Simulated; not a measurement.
# CoRu3, PBE: a self-consistent calculation at fixed positions

Program: an electronic-structure code (development build), plane waves with its own PAW datasets. The cell is a known structure type with other elements put in, at an estimated volume. It was generated, and needn't be a real material.

## Input

Lengths are in Å, energies in eV and positions fractional. Keys for the starting density, mixing and convergence are left out.

```yaml
crystal:
  lattice:
    - [3.835297, 0.0, 0.0]
    - [0.0, 3.835297, 0.0]
    - [0.0, 0.0, 3.835297]
  atoms:
    - { symbol: Co, position: [0.0, 0.0, 0.0] }
    - { symbol: Ru, position: [0.0, 0.5, 0.5] }
    - { symbol: Ru, position: [0.5, 0.0, 0.5] }
    - { symbol: Ru, position: [0.5, 0.5, 0.0] }
kpoints:
  mp_grid: { grid: [5, 5, 5], shift: [0.0, 0.0, 0.0] }
magnetization:
  spin_polarized: false
scf:
  occupations: { method: fermi_dirac }
  lower_state_search: "off"
hamiltonian:
  pseudopotentials: { kind: paw }
  xc: pbe
basis:
  ecutwfc: 420
```

## Result

- Free energy: -22761.3709 eV per cell, -5690.3427 eV per atom (its zero depends on the PAW datasets)
- Energy extrapolated to zero smearing: -22761.2596 eV per cell
- Valence electrons: 65
- k-points at the start of the run: 10
- Spin: not polarised

Electrons near each atom are the smooth valence density's integral over a sphere (radii in Å: Co 1.39, Ru 1.40). The spheres may overlap, only waves up to 11 Å⁻¹ are summed, and the values aren't ionic charges.

| Atom | Electrons |
|---|---|
| Co 1 | 16.79 |
| Ru 2 | 15.18 |
| Ru 3 | 15.18 |
| Ru 4 | 15.18 |

Long-wave Fourier components of the smooth valence density, as its integral over the cell times exp(-iG·r), in electrons:

| h k l | d, Å | Re | Im |
|---|---|---|---|
| 0 0 1 | 3.835 | 2.43 | 0.00 |
| 0 1 0 | 3.835 | 2.43 | 0.00 |
| 1 0 0 | 3.835 | 2.43 | 0.00 |
| 0 1 1 | 2.712 | 3.20 | 0.00 |
| 0 1 -1 | 2.712 | 3.20 | 0.00 |
| 1 0 1 | 2.712 | 3.20 | 0.00 |
| 1 0 -1 | 2.712 | 3.20 | 0.00 |
| 1 1 0 | 2.712 | 3.20 | 0.00 |
| 1 -1 0 | 2.712 | 3.20 | 0.00 |
| 1 1 1 | 2.214 | 30.4 | 0.00 |
| 1 1 -1 | 2.214 | 30.4 | 0.00 |
| 1 -1 1 | 2.214 | 30.4 | 0.00 |
| 1 -1 -1 | 2.214 | 30.4 | 0.00 |
| 0 0 2 | 1.918 | 25.2 | 0.00 |

This state isn't known to be the ground state.
